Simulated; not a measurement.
# O4Rh2, LDA with spin-orbit coupling: a self-consistent calculation at fixed positions

Program: an electronic-structure code (development build), plane waves with its own PAW datasets. The cell matches entry 1538934 of the Crystallography Open Database, at 1.017 times its volume per atom.

## Input

Lengths are in Å, energies in eV and positions fractional. Keys for the starting density, mixing and convergence are left out.

```yaml
crystal:
  lattice:
    - [4.514155, 0.0, 0.0]
    - [0.0, 4.514155, 0.0]
    - [0.0, 0.0, 3.107315]
  atoms:
    - { symbol: O, position: [0.307, 0.307, 0.0] }
    - { symbol: O, position: [0.193, 0.807, 0.5] }
    - { symbol: O, position: [0.693, 0.693, 0.0] }
    - { symbol: O, position: [0.807, 0.193, 0.5] }
    - { symbol: Rh, position: [0.0, 0.0, 0.0], spin: 1, spin_axis: [0.0, 0.0, 1.0] }
    - { symbol: Rh, position: [0.5, 0.5, 0.5], spin: 1, spin_axis: [0.0, 0.0, 1.0] }
kpoints:
  mp_grid: { grid: [4, 4, 6], shift: [0.0, 0.0, 0.0] }
magnetization:
  noncollinear: true
  spin_orbit: true
scf:
  occupations: { method: fermi_dirac }
hamiltonian:
  pseudopotentials: { kind: paw_fr }
  xc: lda
basis:
  ecutwfc: 420
```

## Result

- Free energy: -14777.1216 eV per cell, -2462.8536 eV per atom (its zero depends on the PAW datasets)
- Energy extrapolated to zero smearing: -14777.0602 eV per cell
- Valence electrons: 58
- k-points at the start of the run: 24
- Spin: spinor wavefunctions, with every site's spin moment under 0.01 μB

Electrons near each atom are the smooth valence density's integral over a sphere (radii in Å: O 0.95, Rh 1.40). The spheres may overlap, only waves up to 11 Å⁻¹ are summed, and the values aren't ionic charges.

| Atom | Electrons |
|---|---|
| O 1 | 5.66 |
| O 2 | 5.66 |
| O 3 | 5.66 |
| O 4 | 5.66 |
| Rh 5 | 16.92 |
| Rh 6 | 16.92 |

Long-wave Fourier components of the smooth valence density, as its integral over the cell times exp(-iG·r), in electrons:

| h k l | d, Å | Re | Im |
|---|---|---|---|
| 1 1 0 | 3.192 | 24.1 | 0.00 |
| 1 -1 0 | 3.192 | 24.1 | 0.00 |
| 0 1 1 | 2.559 | 12.7 | 0.00 |
| 0 1 -1 | 2.559 | 12.7 | 0.00 |
| 1 0 1 | 2.559 | 12.7 | 0.00 |
| 1 0 -1 | 2.559 | 12.7 | 0.00 |
| 0 2 0 | 2.257 | 5.44 | 0.00 |
| 2 0 0 | 2.257 | 5.44 | 0.00 |
| 1 1 1 | 2.227 | -11.8 | 0.00 |
| 1 1 -1 | 2.227 | -11.8 | 0.00 |
| 1 -1 1 | 2.227 | 11.8 | 0.00 |
| 1 -1 -1 | 2.227 | 11.8 | 0.00 |
| 1 2 0 | 2.019 | 7.43 | 0.00 |
| 1 -2 0 | 2.019 | -7.43 | 0.00 |

This state isn't known to be the ground state.
